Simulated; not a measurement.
# Ba4Sb4Zn2, a composed functional: a self-consistent calculation at fixed positions

Program: an electronic-structure code (development build), plane waves with its own PAW datasets. The cell is strained, with displaced atoms. It was generated, and needn't be a real material.

## Input

Lengths are in Å, energies in eV and positions fractional. Keys for the starting density, mixing and convergence are left out.

```yaml
crystal:
  lattice:
    - [-0.077548, -0.01771, 7.016128]
    - [6.976668, -3.554056, 3.438477]
    - [7.120905, 3.685109, -3.595952]
  atoms:
    - { symbol: Ba, position: [0.304303, 0.060282, 0.656107] }
    - { symbol: Ba, position: [0.731405, 0.930457, 0.330001] }
    - { symbol: Ba, position: [0.221245, 0.671426, 0.080409] }
    - { symbol: Ba, position: [0.79869, 0.337686, 0.936706] }
    - { symbol: Sb, position: [0.284106, 0.829145, 0.385282] }
    - { symbol: Sb, position: [0.721761, 0.168317, 0.612165] }
    - { symbol: Sb, position: [0.238013, 0.402164, 0.845081] }
    - { symbol: Sb, position: [0.786957, 0.621354, 0.188839] }
    - { symbol: Zn, position: [0.253398, 0.47061, 0.50892] }
    - { symbol: Zn, position: [0.745236, 0.515378, 0.49241] }
kpoints:
  mp_grid: { grid: [4, 3, 3], shift: [0.0, 0.5, 0.0] }
magnetization:
  spin_polarized: false
scf:
  occupations: { method: fermi_dirac, width: 0.0166 }
  lower_state_search: "off"
hamiltonian:
  pseudopotentials: { kind: paw }
  xc: { exchange: r2scan, correlation: pbesol }
basis:
  ecutwfc: 500
```

## Result

- Free energy: -56603.9899 eV per cell, -5660.3990 eV per atom (its zero depends on the PAW datasets)
- Energy extrapolated to zero smearing: -56603.9899 eV per cell
- Valence electrons: 124
- k-points at the start of the run: 19
- Spin: not polarised

Electrons near each atom are the smooth valence density's integral over a sphere (radii in Å: Ba 1.40, Sb 1.40, Zn 1.40). The spheres may overlap, only waves up to 11 Å⁻¹ are summed, and the values aren't ionic charges.

| Atom | Electrons |
|---|---|
| Ba 1 | 7.35 |
| Ba 2 | 7.38 |
| Ba 3 | 7.37 |
| Ba 4 | 7.34 |
| Sb 5 | 13.24 |
| Sb 6 | 13.19 |
| Sb 7 | 13.17 |
| Sb 8 | 13.29 |
| Zn 9 | 11.20 |
| Zn 10 | 11.16 |

Long-wave Fourier components of the smooth valence density, as its integral over the cell times exp(-iG·r), in electrons:

| h k l | d, Å | Re | Im |
|---|---|---|---|
| 0 1 1 | 7.047 | 29.7 | -0.15 |
| 0 0 1 | 6.475 | -23.8 | -2.49 |
| 0 1 0 | 6.379 | -22.9 | 1.28 |
| 1 0 -1 | 6.336 | -1.81 | 0.36 |
| 1 1 0 | 6.225 | 0.09 | 2.48 |
| 1 1 -1 | 5.043 | 5.06 | 0.43 |
| 1 0 0 | 5.019 | -1.39 | -0.10 |
| 1 0 -2 | 4.158 | -21.2 | -3.59 |
| 1 -1 -1 | 4.094 | 20.4 | 3.24 |
| 1 1 1 | 4.082 | -20.9 | 3.61 |
| 1 2 0 | 4.046 | 28.1 | -2.81 |
| 0 1 2 | 3.971 | -20.3 | -8.49 |
| 1 -1 -2 | 3.944 | 0.43 | -0.10 |
| 0 2 1 | 3.905 | -19.3 | 4.29 |

This state isn't known to be the ground state.
